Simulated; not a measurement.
# Sb2PrRhNi, revPBE: a self-consistent calculation at fixed positions

Program: an electronic-structure code (development build), plane waves with its own PAW datasets. The cell is a crystal's, with a point defect. It was generated, and needn't be a real material.

## Input

Lengths are in Å, energies in eV and positions fractional. Keys for the starting density, mixing and convergence are left out.

```yaml
crystal:
  lattice:
    - [-0.027585, 4.514567, -0.032965]
    - [4.508758, -0.027585, -0.010757]
    - [2.252785, 2.280872, -4.97244]
  atoms:
    - { symbol: Sb, position: [0.382437, 0.368758, 0.258137] }
    - { symbol: Sb, position: [0.652627, 0.620054, 0.757752] }
    - { symbol: Pr, position: [0.999957, 0.022781, 0.004446], spin: 2, spin_axis: [1.0, 0.0, 0.0] }
    - { symbol: Rh, position: [0.749453, 0.261174, 0.506973], spin: 1, spin_axis: [-0.5, 0.86602, 0.0] }
    - { symbol: Ni, position: [0.254766, 0.753769, 0.509578], spin: 2, spin_axis: [-0.49999, -0.86603, 0.0] }
kpoints:
  mp_grid: { grid: [5, 5, 4], shift: [0.5, 0.0, 0.5] }
magnetization:
  noncollinear: true
  spin_orbit: false
scf:
  occupations: { method: gaussian, width: 0.124 }
hamiltonian:
  pseudopotentials: { kind: paw }
  xc: revpbe
basis:
  ecutwfc: 420
```

## Result

- Free energy: -32176.6585 eV per cell, -6435.3317 eV per atom (its zero depends on the PAW datasets)
- Energy extrapolated to zero smearing: -32176.6317 eV per cell
- Valence electrons: 78
- k-points at the start of the run: 50
- Spin: spinor wavefunctions
- Total spin moment of the cell: about (2.2, 0.0, 0.0) μB

Electrons near each atom are the smooth valence density's integral over a sphere (radii in Å: Sb 1.40, Pr 1.40, Rh 1.40, Ni 1.38). The spheres may overlap, only waves up to 11 Å⁻¹ are summed, and the values aren't ionic charges. The spin moments are the program's own, under a smooth weight round each atom that overlaps its neighbours', so an atom can show some of a neighbour's spin and they needn't add up to the total.

| Atom | Electrons | Spin moment (x, y, z), μB |
|---|---|---|
| Sb 1 | 13.52 | 0.00, 0.00, 0.00 |
| Sb 2 | 13.52 | 0.00, 0.00, 0.00 |
| Pr 3 | 10.42 | 2.00, 0.02, 0.00 |
| Rh 4 | 16.51 | -0.04, 0.00, 0.00 |
| Ni 5 | 17.69 | -0.02, 0.00, 0.00 |

Long-wave Fourier components of the smooth valence density, as its integral over the cell times exp(-iG·r), in electrons:

| h k l | d, Å | Re | Im |
|---|---|---|---|
| 0 0 1 | 4.950 | -21.2 | 1.34 |
| 1 0 1 | 4.130 | -7.45 | 4.53 |
| 0 1 1 | 4.111 | -7.50 | -3.35 |
| 0 1 0 | 4.095 | -8.12 | 0.51 |
| 1 0 0 | 4.084 | -6.95 | -0.57 |
| 1 -1 0 | 3.210 | -0.89 | -2.59 |
| 1 1 1 | 3.171 | -0.84 | -0.50 |
| 1 -1 1 | 2.702 | 28.3 | -0.17 |
| 1 1 2 | 2.687 | 28.0 | -4.85 |
| 1 -1 -1 | 2.684 | 26.2 | 2.76 |
| 1 0 2 | 2.683 | 14.0 | -5.53 |
| 0 1 2 | 2.669 | 16.2 | 1.51 |
| 0 1 -1 | 2.657 | 16.6 | -2.77 |
| 1 1 0 | 2.653 | 25.9 | -1.90 |

This state isn't known to be the ground state. An open f shell has many self-consistent states, and a run often ends in a higher one.
